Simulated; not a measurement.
# Tm2Os4, PBE: a self-consistent calculation at fixed positions

Program: an electronic-structure code (development build), plane waves with its own PAW datasets. The cell is a known structure type with other elements put in, at an estimated volume. It was generated, and needn't be a real material.

## Input

Lengths are in Å, energies in eV and positions fractional. Keys for the starting density, mixing and convergence are left out.

```yaml
crystal:
  lattice:
    - [0.0, 3.827426, 3.827426]
    - [3.827426, 0.0, 3.827426]
    - [3.827426, 3.827426, 0.0]
  atoms:
    - { symbol: Tm, position: [0.0, 0.0, 0.0] }
    - { symbol: Tm, position: [0.25, 0.25, 0.25] }
    - { symbol: Os, position: [0.625, 0.625, 0.625] }
    - { symbol: Os, position: [0.125, 0.625, 0.625] }
    - { symbol: Os, position: [0.625, 0.625, 0.125] }
    - { symbol: Os, position: [0.625, 0.125, 0.625] }
kpoints:
  mp_grid: { grid: [4, 4, 4], shift: [0.0, 0.0, 0.0] }
magnetization:
  spin_polarized: false
scf:
  occupations: { method: fermi_dirac }
  lower_state_search: "off"
hamiltonian:
  pseudopotentials: { kind: paw }
  xc: pbe
basis:
  ecutwfc: 420
```

## Result

- Free energy: -71361.6867 eV per cell, -11893.6144 eV per atom (its zero depends on the PAW datasets)
- Energy extrapolated to zero smearing: -71361.2889 eV per cell
- Valence electrons: 110
- k-points at the start of the run: 8
- Spin: not polarised

Electrons near each atom are the smooth valence density's integral over a sphere (radii in Å: Tm 1.40, Os 1.40). The spheres may overlap, only waves up to 11 Å⁻¹ are summed, and the values aren't ionic charges.

| Atom | Electrons |
|---|---|
| Tm 1 | 20.99 |
| Tm 2 | 20.99 |
| Os 3 | 14.84 |
| Os 4 | 14.84 |
| Os 5 | 14.84 |
| Os 6 | 14.84 |

Long-wave Fourier components of the smooth valence density, as the integral over the cell of the density times exp(-iG·r), in electrons:

| h k l | d, Å | Re | Im |
|---|---|---|---|
| 0 0 1 | 4.420 | 1.67 | -1.67 |
| 0 1 0 | 4.420 | 1.67 | -1.67 |
| 1 0 0 | 4.420 | 1.67 | -1.67 |
| 1 1 1 | 4.420 | 1.67 | 1.67 |
| 1 2 1 | 2.706 | 29.4 | 0.00 |
| 2 1 1 | 2.706 | 29.4 | 0.00 |
| 0 1 -1 | 2.706 | 29.4 | 0.00 |
| 1 0 -1 | 2.706 | 29.4 | 0.00 |
| 1 1 2 | 2.706 | 29.4 | 0.00 |
| 1 -1 0 | 2.706 | 29.4 | 0.00 |
| 0 1 2 | 2.308 | 22.3 | 22.3 |
| 0 2 1 | 2.308 | 22.3 | 22.3 |
| 1 0 2 | 2.308 | 22.3 | 22.3 |
| 1 1 -1 | 2.308 | 22.3 | -22.3 |

This state isn't known to be the ground state. Spin polarisation was switched off, and a magnetic state may lie much lower.
